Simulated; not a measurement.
# Bi2O2Cl2, r2SCAN: a self-consistent calculation at fixed positions

Program: an electronic-structure code (development build), plane waves with its own PAW datasets. The cell is a known structure type with other elements put in, at an estimated volume. It was generated, and needn't be a real material.

## Input

Lengths are in Å, energies in eV and positions fractional. Keys for the starting density, mixing and convergence are left out.

```yaml
crystal:
  lattice:
    - [4.016227, 0.0, 0.0]
    - [0.0, 4.005132, 0.0]
    - [0.0, 0.0, 8.509519]
  atoms:
    - { symbol: Bi, position: [0.0, 0.5, 0.07] }
    - { symbol: Bi, position: [0.5, 0.0, 0.93] }
    - { symbol: O, position: [0.0, 0.0, 0.94] }
    - { symbol: O, position: [0.5, 0.5, 0.06] }
    - { symbol: Cl, position: [0.0, 0.0, 0.3] }
    - { symbol: Cl, position: [0.5, 0.5, 0.7] }
kpoints:
  mp_grid: { grid: [5, 5, 2], shift: [0.5, 0.0, 0.5] }
magnetization:
  spin_polarized: false
scf:
  occupations: { method: fermi_dirac }
  lower_state_search: "off"
hamiltonian:
  pseudopotentials: { kind: paw }
  xc: r2scan
basis:
  ecutwfc: 500
```

## Result

- Free energy: -28122.6262 eV per cell, -4687.1044 eV per atom (its zero depends on the PAW datasets)
- Energy extrapolated to zero smearing: -28122.6151 eV per cell
- Valence electrons: 56
- k-points at the start of the run: 9
- Spin: not polarised

Electrons near each atom are the smooth valence density's integral over a sphere (radii in Å: Bi 1.40, O 0.95, Cl 1.28). The spheres may overlap, only waves up to 11 Å⁻¹ are summed, and the values aren't ionic charges.

| Atom | Electrons |
|---|---|
| Bi 1 | 13.15 |
| Bi 2 | 13.15 |
| O 3 | 5.94 |
| O 4 | 5.94 |
| Cl 5 | 6.18 |
| Cl 6 | 6.18 |

Long-wave Fourier components of the smooth valence density, as its integral over the cell times exp(-iG·r), in electrons:

| h k l | d, Å | Re | Im |
|---|---|---|---|
| 0 0 1 | 8.509 | 31.1 | 0.00 |
| 0 0 2 | 4.255 | 12.8 | 0.00 |
| 1 0 1 | 3.632 | 0.00 | -12.6 |
| 1 0 -1 | 3.632 | 0.00 | 12.6 |
| 0 1 1 | 3.624 | 0.00 | 3.15 |
| 0 1 -1 | 3.624 | 0.00 | -3.15 |
| 1 0 2 | 2.921 | 0.00 | -1.90 |
| 1 0 -2 | 2.921 | 0.00 | 1.90 |
| 0 1 2 | 2.916 | 0.00 | 21.8 |
| 0 1 -2 | 2.916 | 0.00 | -21.8 |
| 0 0 3 | 2.837 | 12.6 | 0.00 |
| 1 1 0 | 2.836 | 0.44 | 0.00 |
| 1 -1 0 | 2.836 | 0.44 | 0.00 |
| 1 1 1 | 2.691 | -6.49 | 0.00 |

This state isn't known to be the ground state.
